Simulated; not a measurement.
# DyFe2Ge2, a composed functional: a self-consistent calculation at fixed positions

Program: an electronic-structure code (development build), plane waves with its own PAW datasets. The cell is a known structure type with other elements put in, at an estimated volume. It was generated, and needn't be a real material.

## Input

Lengths are in Å, energies in eV and positions fractional. Keys for the starting density, mixing and convergence are left out.

```yaml
crystal:
  lattice:
    - [0.0, 3.963397, 0.0]
    - [3.963397, 0.0, 0.0]
    - [1.981698, 1.981698, -5.289572]
  atoms:
    - { symbol: Dy, position: [0.0, 0.0, 0.0] }
    - { symbol: Fe, position: [0.75, 0.25, 0.5] }
    - { symbol: Fe, position: [0.25, 0.75, 0.5] }
    - { symbol: Ge, position: [0.375, 0.375, 0.25] }
    - { symbol: Ge, position: [0.625, 0.625, 0.75] }
kpoints:
  mp_grid: { grid: [5, 5, 4], shift: [0.5, 0.5, 0.5] }
magnetization:
  spin_polarized: false
scf:
  occupations: { method: fermi_dirac }
hamiltonian:
  pseudopotentials: { kind: paw }
  xc: { exchange: r2scan, correlation: pbe }
basis:
  ecutwfc: 500
```

## Result

- Free energy: -28188.1150 eV per cell, -5637.6230 eV per atom (its zero depends on the PAW datasets)
- Energy extrapolated to zero smearing: -28187.8867 eV per cell
- Valence electrons: 80
- k-points at the start of the run: 50 (the crystal's symmetry wasn't imposed)
- Spin: not polarised

Electrons near each atom are the smooth valence density's integral over a sphere (radii in Å: Dy 1.40, Fe 1.40, Ge 1.40). The spheres may overlap, only waves up to 11 Å⁻¹ are summed, and the values aren't ionic charges.

| Atom | Electrons |
|---|---|
| Dy 1 | 17.76 |
| Fe 2 | 15.86 |
| Fe 3 | 15.86 |
| Ge 4 | 13.37 |
| Ge 5 | 13.37 |

Long-wave Fourier components of the smooth valence density, as its integral over the cell times exp(-iG·r), in electrons:

| h k l | d, Å | Re | Im |
|---|---|---|---|
| 0 0 1 | 5.290 | -11.9 | 0.00 |
| 0 1 0 | 3.712 | -0.90 | 0.00 |
| 1 0 0 | 3.712 | -0.90 | 0.00 |
| 0 1 1 | 3.712 | -0.90 | 0.00 |
| 1 0 1 | 3.712 | -0.90 | 0.00 |
| 1 -1 0 | 2.803 | 8.58 | 0.00 |
| 1 1 1 | 2.803 | 8.58 | 0.00 |
| 0 0 2 | 2.645 | 14.4 | 0.00 |
| 0 1 -1 | 2.635 | 24.0 | 0.00 |
| 1 0 -1 | 2.635 | 24.0 | 0.00 |
| 0 1 2 | 2.635 | 24.0 | 0.00 |
| 1 0 2 | 2.635 | 24.0 | 0.00 |
| 1 1 0 | 2.476 | 31.0 | 0.00 |
| 1 -1 1 | 2.476 | 31.0 | 0.00 |

This state isn't known to be the ground state.
